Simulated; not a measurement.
# Cu4Ga4S8, r2SCAN +U: a self-consistent calculation at fixed positions

Program: an electronic-structure code (development build), plane waves with its own PAW datasets. The cell is a slab in vacuum. It was generated, and needn't be a real material.

## Input

Lengths are in Å, energies in eV and positions fractional. Keys for the starting density, mixing and convergence are left out.

```yaml
crystal:
  lattice:
    - [6.505459, 0.0, 0.0]
    - [2.437409, 4.758241, 0.0]
    - [0.0, 0.0, 19.355379]
  atoms:
    - { symbol: Cu, position: [0.143717, 0.924528, 0.107388] }
    - { symbol: Cu, position: [0.541577, 0.797418, 0.346692] }
    - { symbol: Cu, position: [0.791456, 0.588617, 0.172504] }
    - { symbol: Cu, position: [0.186501, 0.428144, 0.417694] }
    - { symbol: Ga, position: [0.393102, 0.315383, 0.219105] }
    - { symbol: Ga, position: [0.74872, 0.146271, 0.466038] }
    - { symbol: Ga, position: [0.609153, 0.192491, 0.040952] }
    - { symbol: Ga, position: [0.937268, 0.053686, 0.278279] }
    - { symbol: S, position: [0.064623, 0.212115, 0.211645] }
    - { symbol: S, position: [0.411306, 0.053868, 0.441782] }
    - { symbol: S, position: [0.457027, 0.558673, 0.131259] }
    - { symbol: S, position: [0.892979, 0.333752, 0.372573] }
    - { symbol: S, position: [0.845192, 0.886129, 0.071345] }
    - { symbol: S, position: [0.319673, 0.585121, 0.301993] }
    - { symbol: S, position: [0.285898, 0.143107, 0.009995] }
    - { symbol: S, position: [0.696508, 0.909281, 0.241889] }
kpoints:
  mp_grid: { grid: [3, 4, 1], shift: [0.0, 0.5, 0.0] }
magnetization:
  spin_polarized: false
scf:
  occupations: { method: fermi_dirac }
  lower_state_search: "off"
hamiltonian:
  pseudopotentials: { kind: paw }
  xc: r2scan
  hubbard:
    projectors: all-electron-ortho-atomic
    sites: [{ species: Cu, l: d, u: 5.21, j: 0.51 }]
basis:
  ecutwfc: 500
```

## Result

- Free energy: -48929.6755 eV per cell, -3058.1047 eV per atom (its zero depends on the PAW datasets)
- Energy extrapolated to zero smearing: -48929.5384 eV per cell
- Valence electrons: 176
- k-points at the start of the run: 6
- Spin: not polarised

Electrons near each atom are the smooth valence density's integral over a sphere (radii in Å: Cu 1.40, Ga 1.40, S 1.32). The spheres may overlap, only waves up to 11 Å⁻¹ are summed, and the values aren't ionic charges.

| Atom | Electrons |
|---|---|
| Cu 1 | 18.82 |
| Cu 2 | 18.57 |
| Cu 3 | 19.03 |
| Cu 4 | 18.80 |
| Ga 5 | 12.53 |
| Ga 6 | 11.65 |
| Ga 7 | 12.79 |
| Ga 8 | 12.74 |
| S 9 | 5.87 |
| S 10 | 5.65 |
| S 11 | 5.51 |
| S 12 | 5.37 |
| S 13 | 6.00 |
| S 14 | 5.52 |
| S 15 | 5.11 |
| S 16 | 5.78 |

Eigenvalues of the Hubbard occupation matrices (for one spin):

- Cu 1 3d: 0.96 0.97 0.98 0.99 0.99
- Cu 2 3d: 0.97 0.98 0.99 0.99 0.99
- Cu 3 3d: 0.97 0.98 0.98 0.99 0.99
- Cu 4 3d: 0.95 0.98 0.99 0.99 0.99

Long-wave Fourier components of the smooth valence density, as its integral over the cell times exp(-iG·r), in electrons:

| h k l | d, Å | Re | Im |
|---|---|---|---|
| 0 0 1 | 19.355 | 1.94 | -115 |
| 0 0 2 | 9.678 | -6.62 | -2.47 |
| 0 0 3 | 6.452 | -6.34 | -36.8 |
| 1 0 0 | 5.790 | -4.73 | 3.99 |
| 1 0 1 | 5.547 | 7.47 | 2.54 |
| 1 0 -1 | 5.547 | -0.45 | 0.98 |
| 1 0 2 | 4.969 | 4.12 | -18.9 |
| 1 0 -2 | 4.969 | -9.64 | 5.74 |
| 1 1 0 | 4.945 | -3.05 | 3.94 |
| 0 0 4 | 4.839 | -10.7 | 11.2 |
| 1 1 1 | 4.791 | 8.36 | 0.34 |
| 1 1 -1 | 4.791 | 22.5 | -6.25 |
| 0 1 0 | 4.758 | 11.8 | -10.8 |
| 0 1 1 | 4.621 | 16.0 | 6.32 |

This state isn't known to be the ground state.
